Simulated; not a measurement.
# OTa, r2SCAN: a self-consistent calculation at fixed positions

Program: an electronic-structure code (development build), plane waves with its own PAW datasets. The cell matches entry 1538733 of the Crystallography Open Database, at 0.982 times its volume per atom.

## Input

Lengths are in Å, energies in eV and positions fractional. Keys for the starting density, mixing and convergence are left out.

```yaml
crystal:
  lattice:
    - [0.0, 2.1766366, 2.1766366]
    - [2.1766366, 0.0, 2.1766366]
    - [2.1766366, 2.1766366, 0.0]
  atoms:
    - { symbol: O, position: [0.0, 0.0, 0.0] }
    - { symbol: Ta, position: [0.5, 0.5, 0.5] }
kpoints:
  mp_grid: { grid: [7, 7, 7], shift: [0.0, 0.0, 0.0] }
magnetization:
  spin_polarized: false
scf:
  occupations: { method: fermi_dirac }
  lower_state_search: "off"
hamiltonian:
  pseudopotentials: { kind: paw }
  xc: r2scan
basis:
  ecutwfc: 500
```

## Result

- Free energy: -10512.0882 eV per cell, -5256.0441 eV per atom (its zero depends on the PAW datasets)
- Energy extrapolated to zero smearing: -10512.0582 eV per cell
- Valence electrons: 19
- k-points at the start of the run: 20
- Spin: not polarised

Electrons near each atom are the smooth valence density's integral over a sphere (radii in Å: O 0.95, Ta 1.40). The spheres may overlap, only waves up to 11 Å⁻¹ are summed, and the values aren't ionic charges.

| Atom | Electrons |
|---|---|
| O 1 | 5.91 |
| Ta 2 | 11.66 |

Long-wave Fourier components of the smooth valence density, as its integral over the cell times exp(-iG·r), in electrons:

| h k l | d, Å | Re | Im |
|---|---|---|---|
| 0 0 1 | 2.513 | -1.37 | 0.00 |
| 0 1 0 | 2.513 | -1.37 | 0.00 |
| 1 0 0 | 2.513 | -1.37 | 0.00 |
| 1 1 1 | 2.513 | -1.37 | 0.00 |
| 0 1 1 | 2.177 | 7.42 | 0.00 |
| 1 0 1 | 2.177 | 7.42 | 0.00 |
| 1 1 0 | 2.177 | 7.42 | 0.00 |
| 0 1 -1 | 1.539 | 3.70 | 0.00 |
| 1 0 -1 | 1.539 | 3.70 | 0.00 |
| 1 1 2 | 1.539 | 3.70 | 0.00 |
| 1 -1 0 | 1.539 | 3.70 | 0.00 |
| 1 2 1 | 1.539 | 3.70 | 0.00 |
| 2 1 1 | 1.539 | 3.70 | 0.00 |
| 0 1 2 | 1.313 | 0.51 | 0.00 |

This state isn't known to be the ground state.
